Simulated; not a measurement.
# NV, ωPBEh: a self-consistent calculation at fixed positions

Program: an electronic-structure code (development build), plane waves with its own PAW datasets. The cell is a known structure type with other elements put in, at an estimated volume. It was generated, and needn't be a real material.

## Input

Lengths are in Å, energies in eV and positions fractional. Keys for the starting density, mixing and convergence are left out.

```yaml
crystal:
  lattice:
    - [0.0, 2.194981, 2.194981]
    - [2.194981, 0.0, 2.194981]
    - [2.194981, 2.194981, 0.0]
  atoms:
    - { symbol: "N", position: [0.0, 0.0, 0.0] }
    - { symbol: V, position: [0.5, 0.5, 0.5], spin: 2.0 }
kpoints:
  mp_grid: { grid: [7, 7, 7], shift: [0, 0, 0] }
magnetization:
  spin_polarized: true
scf:
  occupations: { method: fermi_dirac, width: 0.0191 }
hamiltonian:
  pseudopotentials: { kind: paw }
  xc: wpbeh
basis:
  ecutwfc: 420
```

## Result

- Free energy: -3297.9366 eV per cell, -1648.9683 eV per atom (its zero depends on the PAW datasets)
- Energy extrapolated to zero smearing: -3297.9365 eV per cell
- Valence electrons: 18
- k-points at the start of the run: 20
- Spin: collinear
- Total spin moment of the cell: about 2.0 μB

Electrons near each atom are the smooth valence density's integral over a sphere (radii in Å: N 1.02, V 1.40). The spheres may overlap, only waves up to 11 Å⁻¹ are summed, and the values aren't ionic charges. The spin moments are the program's own, from other spheres that don't overlap.

| Atom | Electrons | Spin moment, μB |
|---|---|---|
| N 1 | 4.94 | 0.02 |
| V 2 | 12.25 | 1.64 |

Long-wave Fourier components of the smooth valence density, as its integral over the cell times exp(-iG·r), in electrons:

| h k l | d, Å | Re | Im |
|---|---|---|---|
| 0 1 0 | 2.534 | -4.28 | 0.00 |
| 1 0 0 | 2.534 | -4.34 | 0.00 |
| 1 1 1 | 2.534 | -4.28 | 0.00 |
| 0 0 1 | 2.534 | -4.28 | 0.00 |
| 0 1 1 | 2.195 | 8.74 | 0.00 |
| 1 0 1 | 2.195 | 8.74 | 0.00 |
| 1 1 0 | 2.195 | 8.74 | 0.00 |
| 0 1 -1 | 1.552 | 4.99 | 0.00 |
| 1 0 -1 | 1.552 | 5.20 | 0.00 |
| 1 1 2 | 1.552 | 4.99 | 0.00 |
| 1 2 1 | 1.552 | 4.99 | 0.00 |
| 1 -1 0 | 1.552 | 5.20 | 0.00 |
| 2 1 1 | 1.552 | 5.20 | 0.00 |
| 0 1 2 | 1.324 | -2.30 | 0.00 |

This state isn't known to be the ground state. A hybrid can settle in a wrong state on a partly filled d or f shell, so these values are doubtful.
